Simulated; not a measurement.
# Pd6Cd2, PBEsol: a self-consistent calculation at fixed positions

Program: an electronic-structure code (development build), plane waves with its own PAW datasets. The cell is a known structure type with other elements put in, then strained and with its atoms displaced. It was generated, and needn't be a real material.

## Input

Lengths are in Å, energies in eV and positions fractional. Keys for the starting density, mixing and convergence are left out.

```yaml
crystal:
  lattice:
    - [-0.003688, 0.061506, 6.28492]
    - [4.743513, -3.451215, 3.104421]
    - [4.844748, 3.58897, -3.110361]
  atoms:
    - { symbol: Pd, position: [0.512641, 0.009297, 0.472412] }
    - { symbol: Pd, position: [0.006065, 0.01143, 0.569156] }
    - { symbol: Pd, position: [0.474987, 0.519602, 0.028746] }
    - { symbol: Pd, position: [0.010104, 0.544519, 0.071201] }
    - { symbol: Cd, position: [0.474788, 0.981982, 0.970914] }
    - { symbol: Pd, position: [0.469264, 0.485055, 0.484272] }
    - { symbol: Pd, position: [0.143107, 0.443284, 0.538885] }
    - { symbol: Cd, position: [0.03783, 0.997988, 0.041102] }
kpoints:
  mp_grid: { grid: [4, 3, 3], shift: [0.0, 0.5, 0.0] }
magnetization:
  spin_polarized: false
scf:
  occupations: { method: fermi_dirac }
  lower_state_search: "off"
hamiltonian:
  pseudopotentials: { kind: paw }
  xc: pbesol
basis:
  ecutwfc: 420
```

## Result

- Free energy: -57799.8787 eV per cell, -7224.9848 eV per atom (its zero depends on the PAW datasets)
- Energy extrapolated to zero smearing: -57799.7032 eV per cell
- Valence electrons: 148
- k-points at the start of the run: 19
- Spin: not polarised

Electrons near each atom are the smooth valence density's integral over a sphere (radii in Å: Pd 1.40, Cd 1.40). The spheres may overlap, only waves up to 11 Å⁻¹ are summed, and the values aren't ionic charges.

| Atom | Electrons |
|---|---|
| Pd 1 | 16.88 |
| Pd 2 | 16.88 |
| Pd 3 | 16.85 |
| Pd 4 | 16.92 |
| Cd 5 | 18.53 |
| Pd 6 | 17.01 |
| Pd 7 | 17.01 |
| Cd 8 | 18.49 |

Long-wave Fourier components of the smooth valence density, as its integral over the cell times exp(-iG·r), in electrons:

| h k l | d, Å | Re | Im |
|---|---|---|---|
| 0 0 1 | 5.783 | 3.14 | -4.81 |
| 0 1 0 | 5.629 | 5.19 | -0.51 |
| 1 0 -1 | 5.259 | 3.57 | 2.46 |
| 1 1 0 | 5.252 | 2.74 | 10.1 |
| 0 1 1 | 4.793 | 8.28 | 25.5 |
| 1 0 0 | 4.752 | -5.45 | -23.9 |
| 1 1 -1 | 4.660 | -0.53 | -15.8 |
| 0 1 -1 | 3.549 | 1.99 | 5.71 |
| 1 1 1 | 3.405 | 2.50 | -12.6 |
| 1 0 -2 | 3.374 | -6.81 | 19.6 |
| 1 -1 -1 | 3.345 | -3.26 | -18.9 |
| 1 2 0 | 3.309 | -0.89 | -21.4 |
| 2 1 -1 | 3.142 | -3.48 | -9.84 |
| 1 0 1 | 2.985 | 5.21 | 3.99 |

This state isn't known to be the ground state.
